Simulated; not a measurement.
# Se4TiZr, a composed functional: a self-consistent calculation at fixed positions

Program: an electronic-structure code (development build), plane waves with its own PAW datasets. The cell matches entry 1523424 of the Crystallography Open Database, at 0.983 times its volume per atom.

## Input

Lengths are in Å, energies in eV and positions fractional. Keys for the starting density, mixing and convergence are left out.

```yaml
crystal:
  lattice:
    - [6.065592, 0.0, 0.0]
    - [0.0, 3.648304, 0.0]
    - [0.0, 0.0, 6.165028]
  atoms:
    - { symbol: Se, position: [0.25, 0.0, 0.33], spin: 0.0 }
    - { symbol: Se, position: [0.75, 0.0, 0.67], spin: 0.0 }
    - { symbol: Ti, position: [0.0, 0.0, 0.0], spin: 1.0 }
    - { symbol: Se, position: [0.25, 0.5, 0.83], spin: 0.0 }
    - { symbol: Se, position: [0.75, 0.5, 0.17], spin: 0.0 }
    - { symbol: Zr, position: [0.0, 0.5, 0.5], spin: 0.0 }
kpoints:
  mp_grid: { grid: [2, 3, 2], shift: [0, 0, 0] }
magnetization:
  spin_polarized: true
scf:
  occupations: { method: gaussian, width: 0.0175 }
hamiltonian:
  pseudopotentials: { kind: paw }
  xc: { exchange: pbe, correlation: pbe, exx: { coeff: 0.177 } }
basis:
  ecutwfc: 420
```

## Result

The hybrid ran on the mesh above. Its free energy and density were then corrected to a 3×5×3 mesh, by adding the change that a PBE run showed between the two meshes.

- Free energy: -28572.3109 eV per cell, -4762.0518 eV per atom (its zero depends on the PAW datasets)
- Valence electrons: 88
- k-points at the start of the run: 8
- Spin: collinear
- Total spin moment of the cell: about 0.0 μB

Electrons near each atom are the smooth valence density's integral over a sphere (radii in Å: Se 1.40, Ti 1.40, Zr 1.40). The spheres may overlap, only waves up to 11 Å⁻¹ are summed, and the values aren't ionic charges. The spin moments are the program's own, from other spheres that don't overlap.

| Atom | Electrons | Spin moment, μB |
|---|---|---|
| Se 1 | 15.21 | -0.02 |
| Se 2 | 15.21 | -0.02 |
| Ti 3 | 10.86 | 0.07 |
| Se 4 | 15.16 | -0.02 |
| Se 5 | 15.16 | -0.02 |
| Zr 6 | 10.23 | 0.01 |

Long-wave Fourier components of the smooth valence density, as its integral over the cell times exp(-iG·r), in electrons:

| h k l | d, Å | Re | Im |
|---|---|---|---|
| 0 0 1 | 6.165 | 0.52 | 0.00 |
| 1 0 0 | 6.066 | 20.0 | 0.00 |
| 1 0 1 | 4.324 | 0.82 | 0.00 |
| 1 0 -1 | 4.324 | 0.89 | 0.00 |
| 0 1 0 | 3.648 | 1.07 | 0.00 |
| 0 1 1 | 3.140 | -8.08 | 0.00 |
| 0 1 -1 | 3.140 | -8.08 | 0.00 |
| 1 1 0 | 3.126 | 1.27 | 0.00 |
| 1 -1 0 | 3.126 | 1.27 | 0.00 |
| 0 0 2 | 3.083 | -10.5 | 0.00 |
| 2 0 0 | 3.033 | -30.7 | 0.00 |
| 1 1 1 | 2.788 | -24.4 | 0.00 |
| 1 1 -1 | 2.788 | 48.4 | 0.00 |
| 1 -1 1 | 2.788 | -24.4 | 0.00 |

This state isn't known to be the ground state.
